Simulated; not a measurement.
# O4Zr2, PBE: a self-consistent calculation at fixed positions

Program: an electronic-structure code (development build), plane waves with its own PAW datasets. The cell is strained, with displaced atoms. It was generated, and needn't be a real material.

## Input

Lengths are in Å, energies in eV and positions fractional. Keys for the starting density, mixing and convergence are left out.

```yaml
crystal:
  lattice:
    - [3.71307883, -0.01949874, 0.05630494]
    - [-0.01949874, 3.7270447, 0.08233181]
    - [0.08123389, 0.11878413, 5.31156663]
  atoms:
    - { symbol: O, position: [0.02490388, 0.49938485, 0.03695898] }
    - { symbol: O, position: [0.00912111, 0.50550429, 0.55794767] }
    - { symbol: O, position: [0.48853356, 0.98665822, 0.43706032] }
    - { symbol: O, position: [0.5121562, 0.01039419, 0.95067727] }
    - { symbol: Zr, position: [0.02281235, 0.01615899, 0.99825973] }
    - { symbol: Zr, position: [0.49779589, 0.54160841, 0.49963166] }
kpoints:
  mp_grid: { grid: [5, 5, 4], shift: [0.5, 0.0, 0.5] }
magnetization:
  spin_polarized: false
scf:
  occupations: { method: fermi_dirac }
  lower_state_search: "off"
hamiltonian:
  pseudopotentials: { kind: paw }
  xc: pbe
basis:
  ecutwfc: 420
```

## Result

- Free energy: -10640.7782 eV per cell, -1773.4630 eV per atom (its zero depends on the PAW datasets)
- Energy extrapolated to zero smearing: -10640.7782 eV per cell
- Valence electrons: 48
- k-points at the start of the run: 50
- Spin: not polarised

Electrons near each atom are the smooth valence density's integral over a sphere (radii in Å: O 0.95, Zr 1.40). The spheres may overlap, only waves up to 11 Å⁻¹ are summed, and the values aren't ionic charges.

| Atom | Electrons |
|---|---|
| O 1 | 5.92 |
| O 2 | 5.90 |
| O 3 | 5.99 |
| O 4 | 5.92 |
| Zr 5 | 11.37 |
| Zr 6 | 11.62 |

Long-wave Fourier components of the smooth valence density, as its integral over the cell times exp(-iG·r), in electrons:

| h k l | d, Å | Re | Im |
|---|---|---|---|
| 0 0 1 | 5.306 | 0.40 | 0.35 |
| 0 1 0 | 3.724 | 0.13 | 1.38 |
| 1 0 0 | 3.712 | -0.12 | -2.19 |
| 0 1 1 | 3.114 | 12.2 | -3.92 |
| 1 0 1 | 3.086 | 11.8 | 0.44 |
| 1 0 -1 | 2.998 | 12.1 | -1.59 |
| 0 1 -1 | 2.986 | 11.3 | -2.10 |
| 0 0 2 | 2.653 | 23.9 | 0.88 |
| 1 -1 0 | 2.644 | -6.81 | 2.05 |
| 1 1 0 | 2.614 | -6.79 | -1.49 |
| 1 1 1 | 2.396 | -0.65 | 1.17 |
| 1 -1 -1 | 2.376 | -0.21 | -0.75 |
| 1 -1 1 | 2.357 | 0.07 | -1.01 |
| 1 1 -1 | 2.297 | 0.14 | 1.38 |

This state isn't known to be the ground state.
